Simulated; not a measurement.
# YHg3, PBE: a self-consistent calculation at fixed positions

Program: an electronic-structure code (development build), plane waves with its own PAW datasets. The cell is a known structure type with other elements put in, then strained and with its atoms displaced. It was generated, and needn't be a real material.

## Input

Lengths are in Å, energies in eV and positions fractional. Keys for the starting density, mixing and convergence are left out.

```yaml
crystal:
  lattice:
    - [4.550679, -0.157651, -0.032831]
    - [-0.157651, 4.555074, -0.01632]
    - [-0.032831, -0.01632, 4.849179]
  atoms:
    - { symbol: "Y", position: [0.009969, 0.993829, 0.003392] }
    - { symbol: Hg, position: [0.00864, 0.501236, 0.501356] }
    - { symbol: Hg, position: [0.475619, 0.98404, 0.468468] }
    - { symbol: Hg, position: [0.506536, 0.499033, 0.00473] }
kpoints:
  mp_grid: { grid: [4, 4, 4], shift: [0.5, 0.0, 0.5] }
magnetization:
  spin_polarized: false
scf:
  occupations: { method: fermi_dirac, width: 0.042 }
  lower_state_search: "off"
hamiltonian:
  pseudopotentials: { kind: paw }
  xc: pbe
basis:
  ecutwfc: 420
```

## Result

- Free energy: -45290.2972 eV per cell, -11322.5743 eV per atom (its zero depends on the PAW datasets)
- Energy extrapolated to zero smearing: -45290.2859 eV per cell
- Valence electrons: 71
- k-points at the start of the run: 32
- Spin: not polarised

Electrons near each atom are the smooth valence density's integral over a sphere (radii in Å: Y 1.40, Hg 1.40). The spheres may overlap, only waves up to 11 Å⁻¹ are summed, and the values aren't ionic charges.

| Atom | Electrons |
|---|---|
| Y 1 | 8.76 |
| Hg 2 | 18.57 |
| Hg 3 | 18.58 |
| Hg 4 | 18.60 |

Long-wave Fourier components of the smooth valence density, as its integral over the cell times exp(-iG·r), in electrons:

| h k l | d, Å | Re | Im |
|---|---|---|---|
| 0 0 1 | 4.849 | -8.34 | -3.76 |
| 0 1 0 | 4.547 | -8.65 | 1.92 |
| 1 0 0 | 4.542 | -8.41 | -3.14 |
| 1 0 -1 | 3.339 | -7.81 | -0.07 |
| 1 -1 0 | 3.331 | -7.79 | -1.34 |
| 0 1 -1 | 3.329 | -7.72 | 1.23 |
| 0 1 1 | 3.304 | -7.15 | -3.78 |
| 1 0 1 | 3.291 | -8.54 | 5.92 |
| 1 1 0 | 3.108 | -7.10 | -3.02 |
| 1 -1 -1 | 2.752 | 39.1 | -2.68 |
| 1 -1 1 | 2.739 | 38.7 | 0.78 |
| 1 1 -1 | 2.635 | 37.5 | -0.05 |
| 1 1 1 | 2.599 | 35.8 | 3.10 |
| 0 0 2 | 2.424 | 33.4 | 2.96 |

This state isn't known to be the ground state.
